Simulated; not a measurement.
# Gd3NIn, PBE: a self-consistent calculation at fixed positions

Program: an electronic-structure code (development build), plane waves with its own PAW datasets. The cell matches entry 1533897 of the Crystallography Open Database, at 1.004 times its volume per atom.

## Input

Lengths are in Å, energies in eV and positions fractional. Keys for the starting density, mixing and convergence are left out.

```yaml
crystal:
  lattice:
    - [4.869061, 0.0, 0.0]
    - [0.0, 4.869061, 0.0]
    - [0.0, 0.0, 4.869061]
  atoms:
    - { symbol: Gd, position: [0.5, 0.5, 0.0] }
    - { symbol: Gd, position: [0.0, 0.5, 0.5] }
    - { symbol: Gd, position: [0.5, 0.0, 0.5] }
    - { symbol: "N", position: [0.5, 0.5, 0.5] }
    - { symbol: In, position: [0.0, 0.0, 0.0] }
kpoints:
  mp_grid: { grid: [4, 4, 4], shift: [0.5, 0.5, 0.5] }
magnetization:
  spin_polarized: false
scf:
  occupations: { method: fermi_dirac }
  lower_state_search: "off"
hamiltonian:
  pseudopotentials: { kind: paw }
  xc: pbe
basis:
  ecutwfc: 420
```

## Result

- Free energy: -33962.0967 eV per cell, -6792.4193 eV per atom (its zero depends on the PAW datasets)
- Energy extrapolated to zero smearing: -33960.9263 eV per cell
- Valence electrons: 72
- k-points at the start of the run: 4
- Spin: not polarised

Electrons near each atom are the smooth valence density's integral over a sphere (radii in Å: Gd 1.40, N 1.02, In 1.40). The spheres may overlap, only waves up to 11 Å⁻¹ are summed, and the values aren't ionic charges.

| Atom | Electrons |
|---|---|
| Gd 1 | 15.93 |
| Gd 2 | 15.93 |
| Gd 3 | 15.93 |
| N 4 | 4.83 |
| In 5 | 11.54 |

Long-wave Fourier components of the smooth valence density, as its integral over the cell times exp(-iG·r), in electrons:

| h k l | d, Å | Re | Im |
|---|---|---|---|
| 0 0 1 | 4.869 | -8.23 | 0.00 |
| 0 1 0 | 4.869 | -8.23 | 0.00 |
| 1 0 0 | 4.869 | -8.23 | 0.00 |
| 0 1 1 | 3.443 | 0.64 | 0.00 |
| 0 1 -1 | 3.443 | 0.64 | 0.00 |
| 1 0 1 | 3.443 | 0.64 | 0.00 |
| 1 0 -1 | 3.443 | 0.64 | 0.00 |
| 1 1 0 | 3.443 | 0.64 | 0.00 |
| 1 -1 0 | 3.443 | 0.64 | 0.00 |
| 1 1 1 | 2.811 | 33.6 | 0.00 |
| 1 1 -1 | 2.811 | 33.6 | 0.00 |
| 1 -1 1 | 2.811 | 33.6 | 0.00 |
| 1 -1 -1 | 2.811 | 33.6 | 0.00 |
| 0 0 2 | 2.434 | 34.7 | 0.00 |

This state isn't known to be the ground state.
